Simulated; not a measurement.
# BeIr, PBE: a self-consistent calculation at fixed positions

Program: an electronic-structure code (development build), plane waves with its own PAW datasets. The cell is a known structure type with other elements put in, then strained and with its atoms displaced. It was generated, and needn't be a real material.

## Input

Lengths are in Å, energies in eV and positions fractional. Keys for the starting density, mixing and convergence are left out.

```yaml
crystal:
  lattice:
    - [2.775887, -0.01225, -0.016853]
    - [-0.01225, 2.829327, 0.010347]
    - [-0.016853, 0.010347, 2.843408]
  atoms:
    - { symbol: Be, position: [0.895787, 0.062424, 0.932998] }
    - { symbol: Ir, position: [0.489303, 0.434228, 0.504164] }
kpoints:
  mp_grid: { grid: [6, 6, 6], shift: [0.0, 0.5, 0.5] }
magnetization:
  spin_polarized: false
scf:
  occupations: { method: fermi_dirac }
  lower_state_search: "off"
hamiltonian:
  pseudopotentials: { kind: paw }
  xc: pbe
basis:
  ecutwfc: 420
```

## Result

- Free energy: -12028.3322 eV per cell, -6014.1661 eV per atom (its zero depends on the PAW datasets)
- Energy extrapolated to zero smearing: -12028.3139 eV per cell
- Valence electrons: 19
- k-points at the start of the run: 108
- Spin: not polarised

Electrons near each atom are the smooth valence density's integral over a sphere (radii in Å: Be 1.31, Ir 1.40). The spheres may overlap, only waves up to 11 Å⁻¹ are summed, and the values aren't ionic charges.

| Atom | Electrons |
|---|---|
| Be 1 | 3.11 |
| Ir 2 | 16.31 |

Long-wave Fourier components of the smooth valence density, as its integral over the cell times exp(-iG·r), in electrons:

| h k l | d, Å | Re | Im |
|---|---|---|---|
| 0 0 1 | 2.843 | -8.95 | 0.53 |
| 0 1 0 | 2.829 | -8.09 | -4.06 |
| 1 0 0 | 2.776 | -8.76 | -0.24 |
| 0 1 1 | 2.013 | 5.42 | 2.17 |
| 0 1 -1 | 1.998 | 5.10 | 2.33 |
| 1 0 -1 | 1.998 | 5.68 | 0.55 |
| 1 -1 0 | 1.990 | 5.21 | -1.82 |
| 1 0 1 | 1.974 | 5.46 | 0.28 |
| 1 1 0 | 1.973 | 4.95 | 2.56 |
| 1 -1 -1 | 1.641 | -3.61 | 1.16 |
| 1 1 -1 | 1.623 | -3.24 | -1.77 |
| 1 -1 1 | 1.620 | -3.42 | 1.20 |
| 1 1 1 | 1.618 | -3.29 | -1.61 |
| 0 0 2 | 1.422 | 2.31 | -0.17 |

This state isn't known to be the ground state.
